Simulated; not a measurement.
# BaMnC2O6, r2SCAN: a self-consistent calculation at fixed positions

Program: an electronic-structure code (development build), plane waves with its own PAW datasets. The cell is a known structure type with other elements put in, at an estimated volume. It was generated, and needn't be a real material.

## Input

Lengths are in Å, energies in eV and positions fractional. Keys for the starting density, mixing and convergence are left out.

```yaml
crystal:
  lattice:
    - [4.96085969, 0.0, 0.0]
    - [-2.48042985, 4.29623127, 0.0]
    - [0.0, -2.86415086, 5.52194489]
  atoms:
    - { symbol: Ba, position: [0.0, 0.0, 0.0] }
    - { symbol: Mn, position: [0.5, 0.0, 0.5] }
    - { symbol: C, position: [0.2392, 0.4784, 0.7176] }
    - { symbol: C, position: [0.7608, 0.5216, 0.2824] }
    - { symbol: O, position: [0.4056, 0.3542, 0.7248] }
    - { symbol: O, position: [0.3706, 0.7762, 0.7248] }
    - { symbol: O, position: [0.9486, 0.3192, 0.7248] }
    - { symbol: O, position: [0.6294, 0.6808, 0.2752] }
    - { symbol: O, position: [0.0514, 0.6458, 0.2752] }
    - { symbol: O, position: [0.5944, 0.2238, 0.2752] }
kpoints:
  mp_grid: { grid: [4, 5, 3], shift: [0.5, 0.5, 0.0] }
magnetization:
  spin_polarized: false
scf:
  occupations: { method: fermi_dirac }
  lower_state_search: "off"
hamiltonian:
  pseudopotentials: { kind: paw }
  xc: r2scan
basis:
  ecutwfc: 500
```

## Result

- Free energy: -13785.0699 eV per cell, -1378.5070 eV per atom (its zero depends on the PAW datasets)
- Energy extrapolated to zero smearing: -13784.9654 eV per cell
- Valence electrons: 69
- k-points at the start of the run: 30
- Spin: not polarised

Electrons near each atom are the smooth valence density's integral over a sphere (radii in Å: Ba 1.40, Mn 1.40, C 1.06, O 0.95). The spheres may overlap, only waves up to 11 Å⁻¹ are summed, and the values aren't ionic charges.

| Atom | Electrons |
|---|---|
| Ba 1 | 7.33 |
| Mn 2 | 14.81 |
| C 3 | 6.26 |
| C 4 | 6.26 |
| O 5 | 6.05 |
| O 6 | 6.05 |
| O 7 | 6.05 |
| O 8 | 6.05 |
| O 9 | 6.05 |
| O 10 | 6.05 |

Long-wave Fourier components of the smooth valence density, as the integral over the cell of the density times exp(-iG·r), in electrons:

| h k l | d, Å | Re | Im |
|---|---|---|---|
| 0 0 1 | 5.522 | -12.8 | 0.00 |
| 1 0 0 | 4.159 | -12.3 | 0.00 |
| 0 1 -1 | 4.159 | -12.3 | 0.00 |
| 1 -1 0 | 4.159 | -12.3 | 0.00 |
| 1 0 -1 | 3.814 | 2.92 | 0.00 |
| 0 1 0 | 3.814 | 2.92 | 0.00 |
| 1 -1 1 | 3.814 | 2.92 | 0.00 |
| 1 0 1 | 2.982 | 26.9 | 0.00 |
| 0 1 -2 | 2.982 | 26.9 | 0.00 |
| 1 -1 -1 | 2.982 | 26.9 | 0.00 |
| 0 0 2 | 2.761 | -14.9 | 0.00 |
| 0 1 1 | 2.624 | 1.07 | 0.00 |
| 1 0 -2 | 2.624 | 1.07 | 0.00 |
| 1 -1 2 | 2.624 | 1.07 | 0.00 |

This state isn't known to be the ground state. Spin polarisation was switched off, and a magnetic state may lie much lower.
